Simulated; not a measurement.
# O4Zr2, PBE: a self-consistent calculation at fixed positions

Program: an electronic-structure code (development build), plane waves with its own PAW datasets. The cell matches entry 1526427 of the Crystallography Open Database, at 1.049 times its volume per atom.

## Input

Lengths are in Å, energies in eV and positions fractional. Keys for the starting density, mixing and convergence are left out.

```yaml
crystal:
  lattice:
    - [3.67027, 0.0, 0.0]
    - [0.0, 3.67027, 0.0]
    - [0.0, 0.0, 5.296081]
  atoms:
    - { symbol: O, position: [0.0, 0.5, 0.201] }
    - { symbol: O, position: [0.0, 0.5, 0.701] }
    - { symbol: O, position: [0.5, 0.0, 0.299] }
    - { symbol: O, position: [0.5, 0.0, 0.799] }
    - { symbol: Zr, position: [0.0, 0.0, 0.0] }
    - { symbol: Zr, position: [0.5, 0.5, 0.5] }
kpoints:
  mp_grid: { grid: [5, 5, 4], shift: [0.0, 0.0, 0.5] }
magnetization:
  spin_polarized: false
scf:
  occupations: { method: fermi_dirac, width: 0.0551 }
  lower_state_search: "off"
hamiltonian:
  pseudopotentials: { kind: paw }
  xc: pbe
basis:
  ecutwfc: 420
```

## Result

- Free energy: -10647.7602 eV per cell, -1774.6267 eV per atom (its zero depends on the PAW datasets)
- Energy extrapolated to zero smearing: -10647.7602 eV per cell
- Valence electrons: 48
- k-points at the start of the run: 12
- Spin: not polarised

Electrons near each atom are the smooth valence density's integral over a sphere (radii in Å: O 0.95, Zr 1.40). The spheres may overlap, only waves up to 11 Å⁻¹ are summed, and the values aren't ionic charges.

| Atom | Electrons |
|---|---|
| O 1 | 5.75 |
| O 2 | 5.75 |
| O 3 | 5.75 |
| O 4 | 5.75 |
| Zr 5 | 10.08 |
| Zr 6 | 10.08 |

Long-wave Fourier components of the smooth valence density, as its integral over the cell times exp(-iG·r), in electrons:

| h k l | d, Å | Re | Im |
|---|---|---|---|
| 0 1 1 | 3.017 | 11.7 | 0.00 |
| 0 1 -1 | 3.017 | 11.7 | 0.00 |
| 1 0 1 | 3.017 | 11.7 | 0.00 |
| 1 0 -1 | 3.017 | 11.7 | 0.00 |
| 0 0 2 | 2.648 | -3.47 | 0.00 |
| 1 1 0 | 2.595 | -6.63 | 0.00 |
| 1 -1 0 | 2.595 | -6.63 | 0.00 |
| 0 1 2 | 2.147 | 0.00 | 7.81 |
| 0 1 -2 | 2.147 | 0.00 | -7.81 |
| 1 0 2 | 2.147 | 0.00 | -7.81 |
| 1 0 -2 | 2.147 | 0.00 | 7.81 |
| 1 1 2 | 1.853 | 14.3 | 0.00 |
| 1 1 -2 | 1.853 | 14.3 | 0.00 |
| 1 -1 2 | 1.853 | 14.3 | 0.00 |

This state isn't known to be the ground state.
